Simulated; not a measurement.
# Na2N4P2, PBE: a self-consistent calculation at fixed positions

Program: an electronic-structure code (development build), plane waves with its own PAW datasets. The cell is strained, with displaced atoms. It was generated, and needn't be a real material.

## Input

Lengths are in Å, energies in eV and positions fractional. Keys for the starting density, mixing and convergence are left out.

```yaml
crystal:
  lattice:
    - [-2.441237, 2.496429, 3.429708]
    - [2.431382, -2.455982, 3.393855]
    - [2.439426, 2.454171, -3.400879]
  atoms:
    - { symbol: Na, position: [0.502779, 0.499633, 0.025892] }
    - { symbol: Na, position: [0.249527, 0.715055, 0.496897] }
    - { symbol: "N", position: [0.348204, 0.255626, 0.369171] }
    - { symbol: "N", position: [0.763156, 0.147893, 0.129894] }
    - { symbol: "N", position: [0.878837, 0.011022, 0.651439] }
    - { symbol: "N", position: [0.017816, 0.614824, 0.88846] }
    - { symbol: P, position: [0.025241, 0.010844, 0.000358] }
    - { symbol: P, position: [0.768913, 0.19824, 0.486731] }
kpoints:
  mp_grid: { grid: [5, 5, 5], shift: [0.0, 0.0, 0.5] }
magnetization:
  spin_polarized: false
scf:
  occupations: { method: fermi_dirac }
  lower_state_search: "off"
hamiltonian:
  pseudopotentials: { kind: paw }
  xc: pbe
basis:
  ecutwfc: 420
```

## Result

- Free energy: -6021.7597 eV per cell, -752.7200 eV per atom (its zero depends on the PAW datasets)
- Energy extrapolated to zero smearing: -6021.7597 eV per cell
- Valence electrons: 48
- k-points at the start of the run: 63
- Spin: not polarised

Electrons near each atom are the smooth valence density's integral over a sphere (radii in Å: Na 1.40, N 1.02, P 1.39). The spheres may overlap, only waves up to 11 Å⁻¹ are summed, and the values aren't ionic charges.

| Atom | Electrons |
|---|---|
| Na 1 | 8.58 |
| Na 2 | 8.62 |
| N 3 | 5.35 |
| N 4 | 5.34 |
| N 5 | 5.79 |
| N 6 | 5.19 |
| P 7 | 8.55 |
| P 8 | 7.65 |

Long-wave Fourier components of the smooth valence density, as the integral over the cell of the density times exp(-iG·r), in electrons:

| h k l | d, Å | Re | Im |
|---|---|---|---|
| 1 0 0 | 4.029 | 0.60 | -2.03 |
| 0 1 -1 | 3.985 | 0.18 | -2.93 |
| 1 0 -1 | 3.970 | -0.35 | -0.03 |
| 0 1 0 | 3.959 | -2.38 | -0.41 |
| 1 -1 0 | 3.473 | 0.11 | 3.17 |
| 0 0 1 | 3.471 | 0.69 | -1.51 |
| 1 1 -1 | 3.412 | 1.30 | -1.11 |
| 1 -1 1 | 2.475 | 7.00 | -3.02 |
| 2 0 -1 | 2.446 | 14.2 | -8.51 |
| 1 1 0 | 2.441 | 14.2 | 8.58 |
| 1 -1 -1 | 2.435 | 7.94 | -1.15 |
| 1 1 -2 | 2.425 | 12.8 | 11.1 |
| 0 2 -1 | 2.421 | 12.7 | -5.45 |
| 2 -1 0 | 2.107 | -10.1 | 3.90 |

This state isn't known to be the ground state.
